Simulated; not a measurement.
# Sb2Be2Sr2, r2SCAN: a self-consistent calculation at fixed positions

Program: an electronic-structure code (development build), plane waves with its own PAW datasets. The cell is a known structure type with other elements put in, at an estimated volume. It was generated, and needn't be a real material.

## Input

Lengths are in Å, energies in eV and positions fractional. Keys for the starting density, mixing and convergence are left out.

```yaml
crystal:
  lattice:
    - [4.425581, 0.0, 0.0]
    - [-2.21279, 3.832666, 0.0]
    - [0.0, 0.0, 9.953285]
  atoms:
    - { symbol: Sb, position: [0.3333, 0.6667, 0.25] }
    - { symbol: Sb, position: [0.6666, 0.3333, 0.75] }
    - { symbol: Be, position: [0.3333, 0.6667, 0.75] }
    - { symbol: Be, position: [0.6666, 0.3333, 0.25] }
    - { symbol: Sr, position: [0.0, 0.0, 0.0] }
    - { symbol: Sr, position: [0.0, 0.0, 0.5] }
kpoints:
  mp_grid: { grid: [5, 5, 2], shift: [0.0, 0.0, 0.0] }
magnetization:
  spin_polarized: false
scf:
  occupations: { method: gaussian, width: 0.0484 }
  lower_state_search: "off"
hamiltonian:
  pseudopotentials: { kind: paw }
  xc: r2scan
basis:
  ecutwfc: 500
```

## Result

- Free energy: -20298.3282 eV per cell, -3383.0547 eV per atom (its zero depends on the PAW datasets)
- Energy extrapolated to zero smearing: -20298.3270 eV per cell
- Valence electrons: 54
- k-points at the start of the run: 18
- Spin: not polarised

Electrons near each atom are the smooth valence density's integral over a sphere (radii in Å: Sb 1.40, Be 1.31, Sr 1.40). The spheres may overlap, only waves up to 11 Å⁻¹ are summed, and the values aren't ionic charges.

| Atom | Electrons |
|---|---|
| Sb 1 | 13.20 |
| Sb 2 | 13.20 |
| Be 3 | 1.60 |
| Be 4 | 1.60 |
| Sr 5 | 7.98 |
| Sr 6 | 7.98 |

Long-wave Fourier components of the smooth valence density, as its integral over the cell times exp(-iG·r), in electrons:

| h k l | d, Å | Re | Im |
|---|---|---|---|
| 0 0 2 | 4.977 | -12.5 | 0.00 |
| 0 1 0 | 3.833 | 0.10 | 0.00 |
| 1 -1 0 | 3.833 | 0.09 | 0.00 |
| 1 0 0 | 3.833 | 0.09 | 0.00 |
| 0 1 1 | 3.577 | 16.2 | 0.00 |
| 0 1 -1 | 3.577 | -16.2 | 0.00 |
| 1 -1 1 | 3.577 | 16.2 | 0.01 |
| 1 -1 -1 | 3.577 | -16.2 | -0.01 |
| 1 0 1 | 3.577 | -16.2 | -0.01 |
| 1 0 -1 | 3.577 | 16.2 | 0.01 |
| 0 1 2 | 3.037 | 18.8 | 0.00 |
| 0 1 -2 | 3.037 | 18.8 | 0.00 |
| 1 -1 2 | 3.037 | 18.8 | 0.00 |
| 1 -1 -2 | 3.037 | 18.8 | 0.00 |

This state isn't known to be the ground state.
